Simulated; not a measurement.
# MnC2, PBE: a self-consistent calculation at fixed positions

Program: an electronic-structure code (development build), plane waves with its own PAW datasets. The cell is a known structure type with other elements put in, then strained and with its atoms displaced. It was generated, and needn't be a real material.

## Input

Lengths are in Å, energies in eV and positions fractional. Keys for the starting density, mixing and convergence are left out.

```yaml
crystal:
  lattice:
    - [2.774626, 0.018328, 0.020501]
    - [-1.37144, 2.443624, -0.042303]
    - [0.021806, -1.693663, 4.497698]
  atoms:
    - { symbol: Mn, position: [0.987374, 0.017719, 0.014255] }
    - { symbol: C, position: [0.24209, 0.52789, 0.754322] }
    - { symbol: C, position: [0.793861, 0.56849, 0.248346] }
kpoints:
  mp_grid: { grid: [7, 8, 4], shift: [0.0, 0.0, 0.5] }
magnetization:
  spin_polarized: false
scf:
  occupations: { method: fermi_dirac }
  lower_state_search: "off"
hamiltonian:
  pseudopotentials: { kind: paw }
  xc: pbe
basis:
  ecutwfc: 420
```

## Result

- Free energy: -4395.0337 eV per cell, -1465.0112 eV per atom (its zero depends on the PAW datasets)
- Energy extrapolated to zero smearing: -4394.9950 eV per cell
- Valence electrons: 23
- k-points at the start of the run: 112
- Spin: not polarised

Electrons near each atom are the smooth valence density's integral over a sphere (radii in Å: Mn 1.40, C 1.06). The spheres may overlap, only waves up to 11 Å⁻¹ are summed, and the values aren't ionic charges.

| Atom | Electrons |
|---|---|
| Mn 1 | 15.97 |
| C 2 | 3.50 |
| C 3 | 3.65 |

Long-wave Fourier components of the smooth valence density, as its integral over the cell times exp(-iG·r), in electrons:

| h k l | d, Å | Re | Im |
|---|---|---|---|
| 0 0 1 | 4.475 | 12.5 | -1.13 |
| 0 1 -1 | 2.423 | 8.41 | -0.02 |
| 1 0 0 | 2.390 | 9.28 | 0.70 |
| 1 -1 0 | 2.353 | 8.38 | 1.58 |
| 0 1 0 | 2.284 | 5.59 | -0.04 |
| 1 0 -1 | 2.284 | 5.43 | 1.76 |
| 1 -1 1 | 2.279 | 5.50 | 0.31 |
| 0 0 2 | 2.237 | 5.20 | -1.44 |
| 0 1 -2 | 2.005 | 9.54 | -0.14 |
| 1 0 1 | 1.968 | 9.44 | -0.35 |
| 1 -1 -1 | 1.929 | 8.84 | 2.36 |
| 1 -1 2 | 1.813 | 6.54 | 0.07 |
| 1 0 -2 | 1.801 | 5.91 | 1.74 |
| 0 1 1 | 1.787 | 6.47 | -1.27 |

This state isn't known to be the ground state.
